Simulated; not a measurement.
# Ta2La3Te6, PBE: a self-consistent calculation at fixed positions

Program: an electronic-structure code (development build), plane waves with its own PAW datasets. The cell is a known structure type with other elements put in, at an estimated volume. It was generated, and needn't be a real material.

## Input

Lengths are in Å, energies in eV and positions fractional. Keys for the starting density, mixing and convergence are left out.

```yaml
crystal:
  lattice:
    - [0.0, 4.910637, 0.0]
    - [4.910637, 0.0, 0.0]
    - [2.455318, 2.455318, -12.345167]
  atoms:
    - { symbol: Ta, position: [0.39941, 0.39941, 0.20118] }
    - { symbol: Ta, position: [0.60059, 0.60059, 0.79882] }
    - { symbol: La, position: [0.0, 0.0, 0.0] }
    - { symbol: La, position: [0.81779, 0.81779, 0.36442] }
    - { symbol: La, position: [0.18221, 0.18221, 0.63558] }
    - { symbol: Te, position: [0.3034, 0.3034, 0.3932] }
    - { symbol: Te, position: [0.6966, 0.6966, 0.6068] }
    - { symbol: Te, position: [0.9132, 0.4132, 0.1736] }
    - { symbol: Te, position: [0.4132, 0.9132, 0.1736] }
    - { symbol: Te, position: [0.0868, 0.5868, 0.8264] }
    - { symbol: Te, position: [0.5868, 0.0868, 0.8264] }
kpoints:
  mp_grid: { grid: [4, 4, 2], shift: [0.5, 0.5, 0.5] }
magnetization:
  spin_polarized: false
scf:
  occupations: { method: gaussian, width: 0.065 }
  lower_state_search: "off"
hamiltonian:
  pseudopotentials: { kind: paw }
  xc: pbe
basis:
  ecutwfc: 420
```

## Result

- Free energy: -80495.9703 eV per cell, -7317.8155 eV per atom (its zero depends on the PAW datasets)
- Energy extrapolated to zero smearing: -80495.9563 eV per cell
- Valence electrons: 155
- k-points at the start of the run: 10
- Spin: not polarised

Electrons near each atom are the smooth valence density's integral over a sphere (radii in Å: Ta 1.40, La 1.40, Te 1.40). The spheres may overlap, only waves up to 11 Å⁻¹ are summed, and the values aren't ionic charges.

| Atom | Electrons |
|---|---|
| Ta 1 | 12.04 |
| Ta 2 | 12.04 |
| La 3 | 8.27 |
| La 4 | 8.22 |
| La 5 | 8.22 |
| Te 6 | 14.44 |
| Te 7 | 14.44 |
| Te 8 | 14.56 |
| Te 9 | 14.56 |
| Te 10 | 14.56 |
| Te 11 | 14.56 |

Long-wave Fourier components of the smooth valence density, as its integral over the cell times exp(-iG·r), in electrons:

| h k l | d, Å | Re | Im |
|---|---|---|---|
| 0 0 1 | 12.345 | 8.58 | 0.00 |
| 0 0 2 | 6.173 | -37.2 | 0.00 |
| 0 1 0 | 4.816 | -11.3 | 0.00 |
| 0 1 1 | 4.816 | -11.3 | 0.00 |
| 1 0 0 | 4.816 | -11.3 | 0.00 |
| 1 0 1 | 4.816 | -11.3 | 0.00 |
| 0 1 2 | 4.217 | 20.3 | 0.00 |
| 0 1 -1 | 4.217 | 20.3 | 0.00 |
| 1 0 2 | 4.217 | 20.3 | 0.00 |
| 1 0 -1 | 4.217 | 20.3 | 0.00 |
| 0 0 3 | 4.115 | -34.7 | 0.00 |
| 0 1 3 | 3.482 | 7.87 | 0.00 |
| 0 1 -2 | 3.482 | 7.87 | 0.00 |
| 1 0 3 | 3.482 | 7.87 | 0.00 |

This state isn't known to be the ground state.
